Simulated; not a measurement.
# Cu5Sr, PBE: a self-consistent calculation at fixed positions

Program: an electronic-structure code (development build), plane waves with its own PAW datasets. The cell is strained, with displaced atoms. It was generated, and needn't be a real material.

## Input

Lengths are in Å, energies in eV and positions fractional. Keys for the starting density, mixing and convergence are left out.

```yaml
crystal:
  lattice:
    - [5.110142, -0.005167, 0.009463]
    - [-2.559545, 4.531195, 0.001914]
    - [0.007299, 0.005919, 3.954411]
  atoms:
    - { symbol: Cu, position: [0.333178, 0.655252, 0.978369] }
    - { symbol: Cu, position: [0.682505, 0.350064, 0.966093] }
    - { symbol: Sr, position: [0.998423, 0.014002, 0.984698] }
    - { symbol: Cu, position: [0.496455, 0.005019, 0.485422] }
    - { symbol: Cu, position: [0.481219, 0.485701, 0.479391] }
    - { symbol: Cu, position: [0.005747, 0.505467, 0.508905] }
kpoints:
  mp_grid: { grid: [4, 4, 5], shift: [0.0, 0.0, 0.5] }
magnetization:
  spin_polarized: false
scf:
  occupations: { method: fermi_dirac }
  lower_state_search: "off"
hamiltonian:
  pseudopotentials: { kind: paw }
  xc: pbe
basis:
  ecutwfc: 420
```

## Result

- Free energy: -36670.2309 eV per cell, -6111.7052 eV per atom (its zero depends on the PAW datasets)
- Energy extrapolated to zero smearing: -36670.1828 eV per cell
- Valence electrons: 105
- k-points at the start of the run: 42
- Spin: not polarised

Electrons near each atom are the smooth valence density's integral over a sphere (radii in Å: Cu 1.40, Sr 1.40). The spheres may overlap, only waves up to 11 Å⁻¹ are summed, and the values aren't ionic charges.

| Atom | Electrons |
|---|---|
| Cu 1 | 18.76 |
| Cu 2 | 18.76 |
| Sr 3 | 8.19 |
| Cu 4 | 18.68 |
| Cu 5 | 18.76 |
| Cu 6 | 18.78 |

Long-wave Fourier components of the smooth valence density, as the integral over the cell of the density times exp(-iG·r), in electrons:

| h k l | d, Å | Re | Im |
|---|---|---|---|
| 0 1 0 | 4.529 | -29.2 | -1.74 |
| 1 -1 0 | 4.454 | -25.6 | 0.77 |
| 1 0 0 | 4.447 | -25.1 | -2.13 |
| 0 0 1 | 3.954 | -10.3 | 3.56 |
| 0 1 1 | 2.983 | 3.21 | -1.46 |
| 0 1 -1 | 2.974 | 1.88 | 4.04 |
| 1 0 1 | 2.962 | 4.50 | 5.25 |
| 1 -1 1 | 2.960 | 6.61 | -1.92 |
| 1 -1 -1 | 2.955 | 4.92 | 4.69 |
| 1 0 -1 | 2.948 | 7.11 | 0.85 |
| 1 -2 0 | 2.602 | 17.1 | 0.38 |
| 1 1 0 | 2.597 | 16.7 | 1.81 |
| 2 -1 0 | 2.555 | 17.1 | -2.23 |
| 0 2 0 | 2.264 | 31.5 | 0.35 |

This state isn't known to be the ground state.
